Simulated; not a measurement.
# NdBPd3, a composed functional: a self-consistent calculation at fixed positions

Program: an electronic-structure code (development build), plane waves with its own PAW datasets. The cell is a crystal's, with a point defect. It was generated, and needn't be a real material.

## Input

Lengths are in Å, energies in eV and positions fractional. Keys for the starting density, mixing and convergence are left out.

```yaml
crystal:
  lattice:
    - [4.397387, 0.054107, -0.03307]
    - [0.054107, 4.424597, -0.020815]
    - [-0.03307, -0.020815, 4.116683]
  atoms:
    - { symbol: Nd, position: [0.00599, 0.997669, 0.002156] }
    - { symbol: B, position: [0.504635, 0.510367, 0.50026] }
    - { symbol: Pd, position: [0.979441, 0.513228, 0.484447] }
    - { symbol: Pd, position: [0.487088, 0.008023, 0.526731] }
    - { symbol: Pd, position: [0.476343, 0.521206, 0.988979] }
kpoints:
  mp_grid: { grid: [4, 4, 5], shift: [0.0, 0.5, 0.0] }
magnetization:
  spin_polarized: false
scf:
  occupations: { method: fermi_dirac }
  lower_state_search: "off"
hamiltonian:
  pseudopotentials: { kind: paw }
  xc: { exchange: { b88: 0.54, rpbe: 0.46 }, correlation: pbesol }
basis:
  ecutwfc: 420
```

## Result

- Free energy: -28503.5341 eV per cell, -5700.7068 eV per atom (its zero depends on the PAW datasets)
- Energy extrapolated to zero smearing: -28503.2167 eV per cell
- Valence electrons: 71
- k-points at the start of the run: 40
- Spin: not polarised

Electrons near each atom are the smooth valence density's integral over a sphere (radii in Å: Nd 1.40, B 1.15, Pd 1.40). The spheres may overlap, only waves up to 11 Å⁻¹ are summed, and the values aren't ionic charges.

| Atom | Electrons |
|---|---|
| Nd 1 | 11.60 |
| B 2 | 3.13 |
| Pd 3 | 17.48 |
| Pd 4 | 17.46 |
| Pd 5 | 17.59 |

Long-wave Fourier components of the smooth valence density, as its integral over the cell times exp(-iG·r), in electrons:

| h k l | d, Å | Re | Im |
|---|---|---|---|
| 0 1 0 | 4.423 | -7.01 | 2.70 |
| 1 0 0 | 4.396 | -7.09 | -1.76 |
| 0 0 1 | 4.116 | -6.88 | 1.85 |
| 1 1 0 | 3.157 | -3.73 | -1.06 |
| 1 -1 0 | 3.081 | -3.88 | -1.10 |
| 1 0 -1 | 3.028 | -4.08 | 1.39 |
| 0 1 -1 | 3.028 | -3.63 | -1.03 |
| 0 1 1 | 2.999 | -3.48 | 3.38 |
| 1 0 1 | 2.982 | -3.25 | -6.54 |
| 1 1 -1 | 2.527 | 33.8 | 0.97 |
| 1 1 1 | 2.484 | 33.1 | 0.82 |
| 1 -1 -1 | 2.471 | 32.4 | 5.81 |
| 1 -1 1 | 2.462 | 31.9 | 5.59 |
| 0 2 0 | 2.212 | 29.7 | -4.47 |

This state isn't known to be the ground state.
